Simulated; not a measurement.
# Na6Os2P4, r2SCAN with spin-orbit coupling: a self-consistent calculation at fixed positions

Program: an electronic-structure code (development build), plane waves with its own PAW datasets. The cell is a known structure type with other elements put in, at an estimated volume. It was generated, and needn't be a real material.

## Input

Lengths are in Å, energies in eV and positions fractional. Keys for the starting density, mixing and convergence are left out.

```yaml
crystal:
  lattice:
    - [0.0, 0.0, 6.059503]
    - [6.753499, 0.0, 0.0]
    - [3.37675, 6.578006, -3.029752]
  atoms:
    - { symbol: Na, position: [0.25, 0.5, 0.0] }
    - { symbol: Na, position: [0.75, 0.5, 0.0] }
    - { symbol: Os, position: [0.25, 0.0, 0.0] }
    - { symbol: Os, position: [0.75, 0.0, 0.0] }
    - { symbol: P, position: [0.10055, 0.09575, 0.2011] }
    - { symbol: P, position: [0.89945, 0.90425, 0.7989] }
    - { symbol: P, position: [0.39945, 0.29685, 0.7989] }
    - { symbol: P, position: [0.60055, 0.70315, 0.2011] }
    - { symbol: Na, position: [0.30794, 0.00409, 0.61588] }
    - { symbol: Na, position: [0.69206, 0.99591, 0.38412] }
    - { symbol: Na, position: [0.19206, 0.61997, 0.38412] }
    - { symbol: Na, position: [0.80794, 0.38003, 0.61588] }
kpoints:
  mp_grid: { grid: [3, 3, 3], shift: [0.0, 0.0, 0.0] }
magnetization:
  noncollinear: true
  spin_orbit: true
scf:
  occupations: { method: fermi_dirac }
hamiltonian:
  pseudopotentials: { kind: paw_fr }
  xc: r2scan
basis:
  ecutwfc: 500
```

## Result

- Free energy: -34716.9248 eV per cell, -2893.0771 eV per atom (its zero depends on the PAW datasets)
- Energy extrapolated to zero smearing: -34716.8138 eV per cell
- Valence electrons: 106
- k-points at the start of the run: 8
- Spin: spinor wavefunctions, with every site's spin moment under 0.01 μB

Electrons near each atom are the smooth valence density's integral over a sphere (radii in Å: Na 1.40, Os 1.40, P 1.39). The spheres may overlap, only waves up to 11 Å⁻¹ are summed, and the values aren't ionic charges.

| Atom | Electrons |
|---|---|
| Na 1 | 8.34 |
| Na 2 | 8.34 |
| Os 3 | 14.89 |
| Os 4 | 14.89 |
| P 5 | 4.65 |
| P 6 | 4.65 |
| P 7 | 4.65 |
| P 8 | 4.65 |
| Na 9 | 8.27 |
| Na 10 | 8.27 |
| Na 11 | 8.27 |
| Na 12 | 8.27 |

Long-wave Fourier components of the smooth valence density, as its integral over the cell times exp(-iG·r), in electrons:

| h k l | d, Å | Re | Im |
|---|---|---|---|
| 0 0 1 | 6.578 | 25.2 | 0.00 |
| 0 1 0 | 6.008 | 20.0 | 0.00 |
| 0 1 1 | 6.008 | 20.0 | 0.00 |
| 1 1 1 | 3.720 | 8.04 | 0.00 |
| 1 -1 0 | 3.720 | -8.04 | 0.00 |
| 1 1 -1 | 3.720 | -8.04 | 0.00 |
| 1 -1 -2 | 3.720 | 8.04 | 0.00 |
| 0 1 2 | 3.678 | -3.82 | 0.00 |
| 0 1 -1 | 3.678 | -3.82 | 0.00 |
| 0 2 1 | 3.377 | 7.07 | 0.00 |
| 0 0 2 | 3.289 | 29.5 | 0.00 |
| 2 0 -1 | 3.030 | 2.19 | 0.00 |
| 0 2 0 | 3.004 | 43.7 | 0.00 |
| 0 2 2 | 3.004 | 43.7 | 0.00 |

This state isn't known to be the ground state.
